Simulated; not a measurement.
# Li2Ir2F12P, a composed functional: a self-consistent calculation at fixed positions

Program: an electronic-structure code (development build), plane waves with its own PAW datasets. The cell is a crystal's, with a point defect. It was generated, and needn't be a real material.

## Input

Lengths are in Å, energies in eV and positions fractional. Keys for the starting density, mixing and convergence are left out.

```yaml
crystal:
  lattice:
    - [5.082634, 2.873031, -4.65706]
    - [-2.572866, 4.472924, 0.069961]
    - [2.58027, 1.567739, 4.784899]
  atoms:
    - { symbol: Li, position: [0.99199, 0.50241, 0.498419] }
    - { symbol: Li, position: [0.499386, 0.969558, 0.992565] }
    - { symbol: Ir, position: [0.995187, 0.998451, 0.995802] }
    - { symbol: Ir, position: [0.487566, 0.495748, 0.509606] }
    - { symbol: F, position: [0.243851, 0.085938, 0.985804] }
    - { symbol: F, position: [0.752494, 0.618346, 0.504134] }
    - { symbol: F, position: [0.447622, 0.657469, 0.201221] }
    - { symbol: F, position: [0.929158, 0.17975, 0.68879] }
    - { symbol: F, position: [0.061168, 0.740105, 0.807263] }
    - { symbol: F, position: [0.565035, 0.219874, 0.334002] }
    - { symbol: F, position: [0.254502, 0.359325, 0.477398] }
    - { symbol: F, position: [0.761325, 0.876797, 0.000655] }
    - { symbol: F, position: [0.060105, 0.844064, 0.315872] }
    - { symbol: F, position: [0.558815, 0.353454, 0.794185] }
    - { symbol: F, position: [0.453137, 0.794632, 0.676847] }
    - { symbol: F, position: [0.933989, 0.297737, 0.191012] }
    - { symbol: P, position: [0.743852, 0.558245, 0.134779] }
kpoints:
  mp_grid: { grid: [3, 4, 3], shift: [0.0, 0.0, 0.0] }
magnetization:
  spin_polarized: false
scf:
  occupations: { method: fermi_dirac, width: 0.149 }
  lower_state_search: "off"
hamiltonian:
  pseudopotentials: { kind: paw }
  xc: { exchange: slater, correlation: lyp }
total_charge: 1
basis:
  ecutwfc: 420
```

## Result

- Free energy: -33653.2196 eV per cell, -1979.6012 eV per atom (its zero depends on the PAW datasets)
- Energy extrapolated to zero smearing: -33652.8387 eV per cell
- Valence electrons: 128
- k-points at the start of the run: 19
- Spin: not polarised

Electrons near each atom are the smooth valence density's integral over a sphere (radii in Å: Li 1.40, Ir 1.40, F 0.96, P 1.39). The spheres may overlap, only waves up to 11 Å⁻¹ are summed, and the values aren't ionic charges.

| Atom | Electrons |
|---|---|
| Li 1 | 3.31 |
| Li 2 | 3.09 |
| Ir 3 | 16.74 |
| Ir 4 | 17.06 |
| F 5 | 6.65 |
| F 6 | 6.61 |
| F 7 | 6.66 |
| F 8 | 6.62 |
| F 9 | 6.68 |
| F 10 | 6.66 |
| F 11 | 6.65 |
| F 12 | 6.80 |
| F 13 | 6.60 |
| F 14 | 6.74 |
| F 15 | 6.68 |
| F 16 | 6.66 |
| P 17 | 4.31 |

Long-wave Fourier components of the smooth valence density, as its integral over the cell times exp(-iG·r), in electrons:

| h k l | d, Å | Re | Im |
|---|---|---|---|
| 1 0 0 | 7.422 | 0.08 | 4.59 |
| 0 0 1 | 5.622 | -0.73 | -0.91 |
| 0 1 0 | 5.159 | -1.94 | 1.77 |
| 1 0 -1 | 4.740 | 22.8 | 3.24 |
| 1 0 1 | 4.261 | 24.0 | 1.53 |
| 1 -1 0 | 4.260 | 29.5 | -3.84 |
| 1 1 0 | 4.213 | 27.8 | -3.66 |
| 0 1 1 | 3.845 | 34.9 | 6.58 |
| 0 1 -1 | 3.758 | 38.6 | 0.66 |
| 2 0 0 | 3.711 | 35.3 | 2.84 |
| 1 -1 -1 | 3.538 | 0.80 | -1.21 |
| 1 1 -1 | 3.445 | 1.42 | -4.93 |
| 1 1 1 | 3.303 | 0.40 | -1.11 |
| 1 -1 1 | 3.268 | 1.06 | -0.70 |

This state isn't known to be the ground state.
